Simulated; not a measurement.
# B4Ag2, PBE: a self-consistent calculation at fixed positions

Program: an electronic-structure code (development build), plane waves with its own PAW datasets. The cell is disordered. It was generated, and needn't be a real material.

## Input

Lengths are in Å, energies in eV and positions fractional. Keys for the starting density, mixing and convergence are left out.

```yaml
crystal:
  lattice:
    - [3.872399, -0.375354, 0.158005]
    - [-1.084965, 3.88755, -0.500548]
    - [-0.531746, -0.423295, 3.702813]
  atoms:
    - { symbol: B, position: [0.889832, 0.144326, 0.633716] }
    - { symbol: B, position: [0.513991, 0.916402, 0.90759] }
    - { symbol: B, position: [0.480751, 0.462655, 0.955087] }
    - { symbol: B, position: [0.000728, 0.857091, 0.883351] }
    - { symbol: Ag, position: [0.979911, 0.416917, 0.193502] }
    - { symbol: Ag, position: [0.351943, 0.08519, 0.42232] }
kpoints:
  mp_grid: { grid: [5, 5, 5], shift: [0.5, 0.0, 0.0] }
magnetization:
  spin_polarized: false
scf:
  occupations: { method: fermi_dirac, width: 0.0306 }
  lower_state_search: "off"
hamiltonian:
  pseudopotentials: { kind: paw }
  xc: pbe
basis:
  ecutwfc: 420
```

## Result

- Free energy: -15795.2273 eV per cell, -2632.5379 eV per atom (its zero depends on the PAW datasets)
- Energy extrapolated to zero smearing: -15795.2254 eV per cell
- Valence electrons: 50
- k-points at the start of the run: 63
- Spin: not polarised

Electrons near each atom are the smooth valence density's integral over a sphere (radii in Å: B 1.15, Ag 1.40). The spheres may overlap, only waves up to 11 Å⁻¹ are summed, and the values aren't ionic charges.

| Atom | Electrons |
|---|---|
| B 1 | 3.34 |
| B 2 | 3.21 |
| B 3 | 2.99 |
| B 4 | 3.06 |
| Ag 5 | 19.03 |
| Ag 6 | 19.14 |

Long-wave Fourier components of the smooth valence density, as its integral over the cell times exp(-iG·r), in electrons:

| h k l | d, Å | Re | Im |
|---|---|---|---|
| 0 1 0 | 3.679 | 1.90 | -13.9 |
| 0 0 1 | 3.639 | -4.37 | -16.0 |
| 1 0 0 | 3.574 | 5.16 | -8.42 |
| 1 -1 0 | 3.277 | -12.5 | -6.95 |
| 0 1 -1 | 2.969 | -4.44 | -1.32 |
| 1 0 -1 | 2.805 | 12.1 | 15.6 |
| 1 -1 1 | 2.505 | -3.49 | 20.2 |
| 1 -1 -1 | 2.371 | -0.17 | 0.03 |
| 1 0 1 | 2.354 | 4.54 | 0.94 |
| 0 1 1 | 2.323 | -18.0 | 8.85 |
| 1 1 0 | 2.176 | -14.7 | -8.91 |
| 1 1 -1 | 2.112 | 11.6 | -9.63 |
| 1 -2 0 | 1.978 | 7.29 | -13.6 |
| 2 -1 0 | 1.928 | -13.5 | 7.18 |

This state isn't known to be the ground state.
